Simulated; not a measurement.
# Pt2F7, PBE: a self-consistent calculation at fixed positions

Program: an electronic-structure code (development build), plane waves with its own PAW datasets. The cell is a crystal's, with a point defect. It was generated, and needn't be a real material.

## Input

Lengths are in Å, energies in eV and positions fractional. Keys for the starting density, mixing and convergence are left out.

```yaml
crystal:
  lattice:
    - [0.041483, 4.596873, 2.717948]
    - [0.008104, -4.712673, 2.906163]
    - [5.008545, 0.07514, -2.77043]
  atoms:
    - { symbol: Pt, position: [0.953112, 0.990789, 0.980292] }
    - { symbol: Pt, position: [0.790047, 0.332638, 0.52267] }
    - { symbol: F, position: [0.264238, 0.972291, 0.279565] }
    - { symbol: F, position: [0.708736, 0.90804, 0.175857] }
    - { symbol: F, position: [0.727261, 0.548075, 0.796395] }
    - { symbol: F, position: [0.802698, 0.52252, 0.315646] }
    - { symbol: F, position: [0.162921, 0.41949, 0.692188] }
    - { symbol: F, position: [0.20414, 0.389136, 0.198405] }
    - { symbol: F, position: [0.27342, 0.076304, 0.861446] }
kpoints:
  mp_grid: { grid: [4, 4, 4], shift: [0.5, 0.0, 0.0] }
magnetization:
  spin_polarized: true
scf:
  occupations: { method: methfessel_paxton, width: 0.0758 }
hamiltonian:
  pseudopotentials: { kind: paw }
  xc: pbe
total_charge: 2
basis:
  ecutwfc: 420
```

## Result

- Free energy: -30699.5044 eV per cell, -3411.0560 eV per atom (its zero depends on the PAW datasets)
- Energy extrapolated to zero smearing: -30699.5044 eV per cell
- Valence electrons: 83
- k-points at the start of the run: 32
- Spin: collinear
- Total spin moment of the cell: about 1.5 μB

Electrons near each atom are the smooth valence density's integral over a sphere (radii in Å: Pt 1.40, F 0.96). The spheres may overlap, only waves up to 11 Å⁻¹ are summed, and the values aren't ionic charges. The spin moments are the program's own, from other spheres that don't overlap.

| Atom | Electrons | Spin moment, μB |
|---|---|---|
| Pt 1 | 17.27 | 0.63 |
| Pt 2 | 17.28 | -0.11 |
| F 3 | 6.47 | 0.17 |
| F 4 | 6.59 | 0.15 |
| F 5 | 6.68 | 0.02 |
| F 6 | 6.62 | -0.04 |
| F 7 | 6.64 | -0.04 |
| F 8 | 6.64 | 0.13 |
| F 9 | 6.56 | 0.26 |

Long-wave Fourier components of the smooth valence density, as its integral over the cell times exp(-iG·r), in electrons:

| h k l | d, Å | Re | Im |
|---|---|---|---|
| 0 0 1 | 5.033 | 4.90 | -3.25 |
| 1 -1 0 | 4.652 | 6.23 | -6.28 |
| 0 1 0 | 4.425 | 1.39 | -13.5 |
| 0 1 -1 | 4.386 | 20.0 | 18.0 |
| 1 0 0 | 4.308 | 19.1 | 11.0 |
| 1 0 -1 | 4.248 | 5.99 | -11.6 |
| 1 -1 1 | 3.429 | 29.7 | 8.26 |
| 1 -1 -1 | 3.403 | 23.1 | 4.07 |
| 1 1 -1 | 2.810 | -3.35 | 6.37 |
| 0 1 1 | 2.783 | 24.0 | 3.11 |
| 1 0 1 | 2.760 | 5.07 | -5.66 |
| 0 1 -2 | 2.754 | 13.9 | -12.5 |
| 1 0 -2 | 2.712 | 8.33 | 13.9 |
| 1 -2 0 | 2.666 | 11.5 | -7.80 |

This state isn't known to be the ground state.
